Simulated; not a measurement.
# O6W2, a composed functional: a self-consistent calculation at fixed positions

Program: an electronic-structure code (development build), plane waves with its own PAW datasets. The cell is strained, with displaced atoms. It was generated, and needn't be a real material.

## Input

Lengths are in Å, energies in eV and positions fractional. Keys for the starting density, mixing and convergence are left out.

```yaml
crystal:
  lattice:
    - [5.52585592, 0.03678823, -0.09038501]
    - [0.03678823, 5.50130113, 0.08612469]
    - [-0.06090174, 0.05803112, 3.73939691]
  atoms:
    - { symbol: O, position: [0.24858314, 0.24410789, 0.47570742] }
    - { symbol: O, position: [0.75110563, 0.75223718, 0.52413548] }
    - { symbol: W, position: [0.25000469, 0.25453527, 0.92602312], spin: 1.0 }
    - { symbol: W, position: [0.75278488, 0.75023211, 0.0753126], spin: 1.0 }
    - { symbol: O, position: [0.99897516, 0.99813716, 0.00037914] }
    - { symbol: O, position: [0.50444826, 0.99925057, 0.99374289] }
    - { symbol: O, position: [0.4976216, 0.49900596, 0.00468391] }
    - { symbol: O, position: [0.00221602, 0.50319751, 0.00575074] }
kpoints:
  mp_grid: { grid: [3, 4, 5], shift: [0.0, 0.0, 0.0] }
magnetization:
  spin_polarized: true
scf:
  occupations: { method: fermi_dirac }
hamiltonian:
  pseudopotentials: { kind: paw }
  xc: { exchange: r2scan, correlation: pbesol }
basis:
  ecutwfc: 500
```

## Result

- Free energy: -24240.9614 eV per cell, -3030.1202 eV per atom (its zero depends on the PAW datasets)
- Energy extrapolated to zero smearing: -24240.9599 eV per cell
- Valence electrons: 64
- k-points at the start of the run: 31
- Spin: collinear, with every site's spin moment under 0.01 μB

Electrons near each atom are the smooth valence density's integral over a sphere (radii in Å: O 0.95, W 1.40). The spheres may overlap, only waves up to 11 Å⁻¹ are summed, and the values aren't ionic charges.

| Atom | Electrons |
|---|---|
| O 1 | 5.97 |
| O 2 | 5.98 |
| W 3 | 13.39 |
| W 4 | 13.49 |
| O 5 | 5.76 |
| O 6 | 5.79 |
| O 7 | 5.76 |
| O 8 | 5.79 |

Long-wave Fourier components of the smooth valence density, as its integral over the cell times exp(-iG·r), in electrons:

| h k l | d, Å | Re | Im |
|---|---|---|---|
| 1 0 0 | 5.523 | 0.28 | 0.04 |
| 0 1 0 | 5.499 | 0.01 | 0.18 |
| 1 1 0 | 3.925 | -27.9 | 0.81 |
| 1 -1 0 | 3.870 | 27.7 | 0.16 |
| 0 0 1 | 3.736 | 25.5 | -0.22 |
| 1 0 -1 | 3.143 | -5.29 | 0.29 |
| 0 1 1 | 3.137 | 4.94 | 0.47 |
| 1 0 1 | 3.049 | 5.22 | -0.28 |
| 0 1 -1 | 3.046 | -5.59 | -0.24 |
| 2 0 0 | 2.762 | -4.28 | 0.05 |
| 1 -1 -1 | 2.751 | 3.07 | 0.49 |
| 0 2 0 | 2.749 | -4.23 | 0.24 |
| 1 1 -1 | 2.707 | -2.78 | 0.88 |
| 1 1 1 | 2.705 | -2.89 | 0.70 |

This state isn't known to be the ground state.
